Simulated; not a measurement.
# C8Ru5Al5, PBE: a self-consistent calculation at fixed positions

Program: an electronic-structure code (development build), plane waves with its own PAW datasets. The cell is a stack of two films. It was generated, and needn't be a real material.

## Input

Lengths are in Å, energies in eV and positions fractional. Keys for the starting density, mixing and convergence are left out.

```yaml
crystal:
  lattice:
    - [2.841479, -0.050702, -0.02581]
    - [0.602291, 2.684296, 0.022216]
    - [-0.242614, 0.281578, 26.554605]
  atoms:
    - { symbol: C, position: [0.033249, 0.517096, 0.02352] }
    - { symbol: C, position: [0.382671, 0.853376, 0.085847] }
    - { symbol: C, position: [0.692113, 0.190017, 0.146] }
    - { symbol: C, position: [0.029041, 0.513503, 0.208598] }
    - { symbol: C, position: [0.33745, 0.847114, 0.03791] }
    - { symbol: C, position: [0.67693, 0.201549, 0.099769] }
    - { symbol: C, position: [0.032876, 0.514991, 0.160657] }
    - { symbol: C, position: [0.370863, 0.852999, 0.222653] }
    - { symbol: Ru, position: [0.256153, 0.307189, 0.293293] }
    - { symbol: Ru, position: [0.264889, 0.303447, 0.440121] }
    - { symbol: Ru, position: [0.240926, 0.306452, 0.584129] }
    - { symbol: Ru, position: [0.252473, 0.291424, 0.729669] }
    - { symbol: Ru, position: [0.258087, 0.322496, 0.873226] }
    - { symbol: Al, position: [0.746511, 0.809968, 0.366196] }
    - { symbol: Al, position: [0.751392, 0.810242, 0.510505] }
    - { symbol: Al, position: [0.772215, 0.795809, 0.653582] }
    - { symbol: Al, position: [0.757033, 0.805549, 0.802711] }
    - { symbol: Al, position: [0.751527, 0.820632, 0.945041] }
kpoints:
  mp_grid: { grid: [6, 7, 1], shift: [0.0, 0.5, 0.0] }
magnetization:
  spin_polarized: false
scf:
  occupations: { method: fermi_dirac }
  lower_state_search: "off"
hamiltonian:
  pseudopotentials: { kind: paw }
  xc: pbe
basis:
  ecutwfc: 420
```

## Result

- Free energy: -34071.5012 eV per cell, -1892.8612 eV per atom (its zero depends on the PAW datasets)
- Energy extrapolated to zero smearing: -34071.2468 eV per cell
- Valence electrons: 127
- k-points at the start of the run: 22
- Spin: not polarised

Electrons near each atom are the smooth valence density's integral over a sphere (radii in Å: C 1.06, Ru 1.40, Al 1.40). The spheres may overlap, only waves up to 11 Å⁻¹ are summed, and the values aren't ionic charges.

| Atom | Electrons |
|---|---|
| C 1 | 3.92 |
| C 2 | 4.70 |
| C 3 | 4.73 |
| C 4 | 4.57 |
| C 5 | 4.65 |
| C 6 | 4.82 |
| C 7 | 4.62 |
| C 8 | 3.81 |
| Ru 9 | 15.13 |
| Ru 10 | 15.22 |
| Ru 11 | 15.25 |
| Ru 12 | 15.15 |
| Ru 13 | 15.25 |
| Al 14 | 2.35 |
| Al 15 | 2.40 |
| Al 16 | 2.38 |
| Al 17 | 2.41 |
| Al 18 | 2.20 |

Long-wave Fourier components of the smooth valence density, as its integral over the cell times exp(-iG·r), in electrons:

| h k l | d, Å | Re | Im |
|---|---|---|---|
| 0 0 1 | 26.547 | -5.90 | -1.96 |
| 0 0 2 | 13.274 | -7.80 | -0.47 |
| 0 0 3 | 8.849 | -6.19 | 1.21 |
| 0 0 4 | 6.637 | -2.96 | -3.96 |
| 0 0 5 | 5.309 | -10.0 | -9.85 |
| 0 0 6 | 4.425 | -24.6 | -3.49 |
| 0 0 7 | 3.792 | 41.6 | -30.5 |
| 0 0 8 | 3.318 | -5.36 | 11.1 |
| 0 0 9 | 2.950 | 1.85 | 9.17 |
| 1 0 0 | 2.783 | -0.76 | -45.1 |
| 1 0 -1 | 2.774 | -6.79 | 11.6 |
| 1 0 1 | 2.762 | 6.69 | 11.8 |
| 1 0 -2 | 2.736 | -10.6 | 6.11 |
| 1 0 2 | 2.712 | 8.45 | 3.73 |

This state isn't known to be the ground state.
